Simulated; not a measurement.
# Cu2N6C6Na2, a composed functional: a self-consistent calculation at fixed positions

Program: an electronic-structure code (development build), plane waves with its own PAW datasets. The cell is a known structure type with other elements put in, at an estimated volume. It was generated, and needn't be a real material.

## Input

Lengths are in Å, energies in eV and positions fractional. Keys for the starting density, mixing and convergence are left out.

```yaml
crystal:
  lattice:
    - [6.5800589, 0.0, 0.0]
    - [-3.29002945, 5.69850412, 0.0]
    - [-3.29002945, 1.8995017, 6.38404774]
  atoms:
    - { symbol: Cu, position: [0.0, 0.0, 0.0] }
    - { symbol: Cu, position: [0.5, 0.5, 0.50001] }
    - { symbol: "N", position: [0.43674, 0.27566, 0.30972] }
    - { symbol: "N", position: [0.72434, 0.85136, 0.30972] }
    - { symbol: "N", position: [0.14864, 0.56326, 0.30972] }
    - { symbol: "N", position: [0.56326, 0.72434, 0.69028] }
    - { symbol: "N", position: [0.27566, 0.14864, 0.69028] }
    - { symbol: "N", position: [0.85136, 0.43674, 0.69028] }
    - { symbol: C, position: [0.2913, 0.1839, 0.1791] }
    - { symbol: C, position: [0.8161, 0.9283, 0.1791] }
    - { symbol: C, position: [0.0717, 0.7087, 0.1791] }
    - { symbol: C, position: [0.7087, 0.8161, 0.8209] }
    - { symbol: C, position: [0.1839, 0.0717, 0.8209] }
    - { symbol: C, position: [0.9283, 0.2913, 0.8209] }
    - { symbol: Na, position: [0.19424, 0.80576, 0.58272] }
    - { symbol: Na, position: [0.80576, 0.19424, 0.41728] }
kpoints:
  mp_grid: { grid: [4, 4, 3], shift: [0.5, 0.5, 0.0] }
magnetization:
  spin_polarized: false
scf:
  occupations: { method: fermi_dirac, width: 0.1487 }
  lower_state_search: "off"
hamiltonian:
  pseudopotentials: { kind: paw }
  xc: { exchange: { pbe: 0.46, slater: 0.54 }, correlation: pbe }
basis:
  ecutwfc: 420
```

## Result

- Free energy: -19784.2312 eV per cell, -1236.5145 eV per atom (its zero depends on the PAW datasets)
- Energy extrapolated to zero smearing: -19784.0334 eV per cell
- Valence electrons: 110
- k-points at the start of the run: 24
- Spin: not polarised

Electrons near each atom are the smooth valence density's integral over a sphere (radii in Å: Cu 1.40, N 1.02, C 1.06, Na 1.40). The spheres may overlap, only waves up to 11 Å⁻¹ are summed, and the values aren't ionic charges.

| Atom | Electrons |
|---|---|
| Cu 1 | 20.01 |
| Cu 2 | 18.29 |
| N 3 | 5.32 |
| N 4 | 5.32 |
| N 5 | 5.32 |
| N 6 | 5.32 |
| N 7 | 5.32 |
| N 8 | 5.32 |
| C 9 | 4.62 |
| C 10 | 4.61 |
| C 11 | 4.62 |
| C 12 | 4.62 |
| C 13 | 4.61 |
| C 14 | 4.62 |
| Na 15 | 8.24 |
| Na 16 | 8.24 |

Long-wave Fourier components of the smooth valence density, as its integral over the cell times exp(-iG·r), in electrons:

| h k l | d, Å | Re | Im |
|---|---|---|---|
| 0 0 1 | 6.384 | -15.2 | 0.00 |
| 0 1 0 | 5.462 | 8.01 | 0.00 |
| 1 0 0 | 5.462 | 8.01 | 0.00 |
| 1 -1 -1 | 5.462 | 8.01 | 0.00 |
| 1 -1 0 | 4.897 | 31.0 | 0.00 |
| 0 1 1 | 4.897 | 31.0 | 0.00 |
| 1 0 -1 | 4.897 | 31.0 | 0.00 |
| 1 0 1 | 3.666 | 33.8 | 0.00 |
| 1 -1 -2 | 3.666 | 33.8 | 0.00 |
| 0 1 -1 | 3.666 | 33.8 | 0.00 |
| 1 1 0 | 3.290 | 29.9 | 0.00 |
| 2 -1 -1 | 3.290 | 29.9 | 0.00 |
| 1 -2 -1 | 3.290 | 29.9 | 0.00 |
| 0 0 2 | 3.192 | 12.3 | 0.00 |

This state isn't known to be the ground state.
